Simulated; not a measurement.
# FeSnRu2, revPBE: a self-consistent calculation at fixed positions

Program: an electronic-structure code (development build), plane waves with its own PAW datasets. The cell matches entry 1523355 of the Crystallography Open Database, at 1.023 times its volume per atom.

## Input

Lengths are in Å, energies in eV and positions fractional. Keys for the starting density, mixing and convergence are left out.

```yaml
crystal:
  lattice:
    - [0.0, 3.124722, 3.124722]
    - [3.124722, 0.0, 3.124722]
    - [3.124722, 3.124722, 0.0]
  atoms:
    - { symbol: Fe, position: [0.0, 0.0, 0.0] }
    - { symbol: Sn, position: [0.5, 0.5, 0.5] }
    - { symbol: Ru, position: [0.25, 0.25, 0.25] }
    - { symbol: Ru, position: [0.75, 0.75, 0.75] }
kpoints:
  mp_grid: { grid: [5, 5, 5], shift: [0.0, 0.0, 0.0] }
magnetization:
  spin_polarized: false
scf:
  occupations: { method: fermi_dirac, width: 0.0737 }
  lower_state_search: "off"
hamiltonian:
  pseudopotentials: { kind: paw }
  xc: revpbe
basis:
  ecutwfc: 420
```

## Result

- Free energy: -22280.8570 eV per cell, -5570.2142 eV per atom (its zero depends on the PAW datasets)
- Energy extrapolated to zero smearing: -22280.7799 eV per cell
- Valence electrons: 62
- k-points at the start of the run: 10
- Spin: not polarised

Electrons near each atom are the smooth valence density's integral over a sphere (radii in Å: Fe 1.40, Sn 1.40, Ru 1.40). The spheres may overlap, only waves up to 11 Å⁻¹ are summed, and the values aren't ionic charges.

| Atom | Electrons |
|---|---|
| Fe 1 | 15.64 |
| Sn 2 | 12.60 |
| Ru 3 | 15.14 |
| Ru 4 | 15.14 |

Long-wave Fourier components of the smooth valence density, as its integral over the cell times exp(-iG·r), in electrons:

| h k l | d, Å | Re | Im |
|---|---|---|---|
| 0 0 1 | 3.608 | 3.17 | 0.00 |
| 0 1 0 | 3.608 | 3.17 | 0.00 |
| 1 0 0 | 3.608 | 3.17 | 0.00 |
| 1 1 1 | 3.608 | 3.17 | 0.00 |
| 0 1 1 | 3.125 | 0.11 | 0.00 |
| 1 0 1 | 3.125 | 0.11 | 0.00 |
| 1 1 0 | 3.125 | 0.11 | 0.00 |
| 0 1 -1 | 2.209 | 28.5 | 0.00 |
| 1 0 -1 | 2.209 | 28.5 | 0.00 |
| 1 1 2 | 2.209 | 28.5 | 0.00 |
| 1 -1 0 | 2.209 | 28.5 | 0.00 |
| 1 2 1 | 2.209 | 28.5 | 0.00 |
| 2 1 1 | 2.209 | 28.5 | 0.00 |
| 0 1 2 | 1.884 | 3.08 | 0.00 |

This state isn't known to be the ground state.
